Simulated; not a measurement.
# Ti4Ru2Si4, PBE: a self-consistent calculation at fixed positions

Program: an electronic-structure code (development build), plane waves with its own PAW datasets. The cell is a known structure type with other elements put in, then strained and with its atoms displaced. It was generated, and needn't be a real material.

## Input

Lengths are in Å, energies in eV and positions fractional. Keys for the starting density, mixing and convergence are left out.

```yaml
crystal:
  lattice:
    - [6.588075, 0.012044, -0.077703]
    - [0.012044, 6.572419, 0.046023]
    - [-0.042013, 0.024884, 3.549011]
  atoms:
    - { symbol: Ti, position: [0.14206, 0.672304, 0.546321] }
    - { symbol: Ti, position: [0.288608, 0.180004, 0.506277] }
    - { symbol: Ti, position: [0.873306, 0.297001, 0.525999] }
    - { symbol: Ti, position: [0.678552, 0.852085, 0.525549] }
    - { symbol: Ru, position: [0.002491, 0.969666, 0.022845] }
    - { symbol: Ru, position: [0.457547, 0.476774, 0.999242] }
    - { symbol: Si, position: [0.42297, 0.869323, 0.9955] }
    - { symbol: Si, position: [0.103952, 0.375412, 0.973731] }
    - { symbol: Si, position: [0.590788, 0.110698, 0.980424] }
    - { symbol: Si, position: [0.901689, 0.641765, 0.981849] }
kpoints:
  mp_grid: { grid: [3, 3, 5], shift: [0.5, 0.5, 0.0] }
magnetization:
  spin_polarized: false
scf:
  occupations: { method: fermi_dirac }
  lower_state_search: "off"
hamiltonian:
  pseudopotentials: { kind: paw }
  xc: pbe
basis:
  ecutwfc: 420
```

## Result

- Free energy: -24301.6385 eV per cell, -2430.1639 eV per atom (its zero depends on the PAW datasets)
- Energy extrapolated to zero smearing: -24301.4884 eV per cell
- Valence electrons: 96
- k-points at the start of the run: 23
- Spin: not polarised

Electrons near each atom are the smooth valence density's integral over a sphere (radii in Å: Ti 1.40, Ru 1.40, Si 1.40). The spheres may overlap, only waves up to 11 Å⁻¹ are summed, and the values aren't ionic charges.

| Atom | Electrons |
|---|---|
| Ti 1 | 11.18 |
| Ti 2 | 11.02 |
| Ti 3 | 11.05 |
| Ti 4 | 11.16 |
| Ru 5 | 15.23 |
| Ru 6 | 15.02 |
| Si 7 | 4.04 |
| Si 8 | 4.26 |
| Si 9 | 4.04 |
| Si 10 | 4.13 |

Long-wave Fourier components of the smooth valence density, as its integral over the cell times exp(-iG·r), in electrons:

| h k l | d, Å | Re | Im |
|---|---|---|---|
| 1 0 0 | 6.587 | 7.10 | -5.30 |
| 0 1 0 | 6.572 | 3.01 | -0.75 |
| 1 1 0 | 4.661 | 7.91 | 8.15 |
| 1 -1 0 | 4.643 | 14.2 | 4.51 |
| 0 0 1 | 3.548 | -3.94 | 4.67 |
| 2 0 0 | 3.293 | 8.33 | 2.47 |
| 0 2 0 | 3.286 | 1.59 | 6.43 |
| 1 0 -1 | 3.155 | -4.62 | -2.18 |
| 0 1 1 | 3.141 | -3.15 | 0.16 |
| 0 1 -1 | 3.104 | -1.01 | 4.33 |
| 1 0 1 | 3.093 | -4.58 | -1.53 |
| 2 1 0 | 2.949 | 15.6 | -4.09 |
| 1 2 0 | 2.945 | -21.1 | -2.80 |
| 2 -1 0 | 2.940 | -21.6 | -7.72 |

This state isn't known to be the ground state.
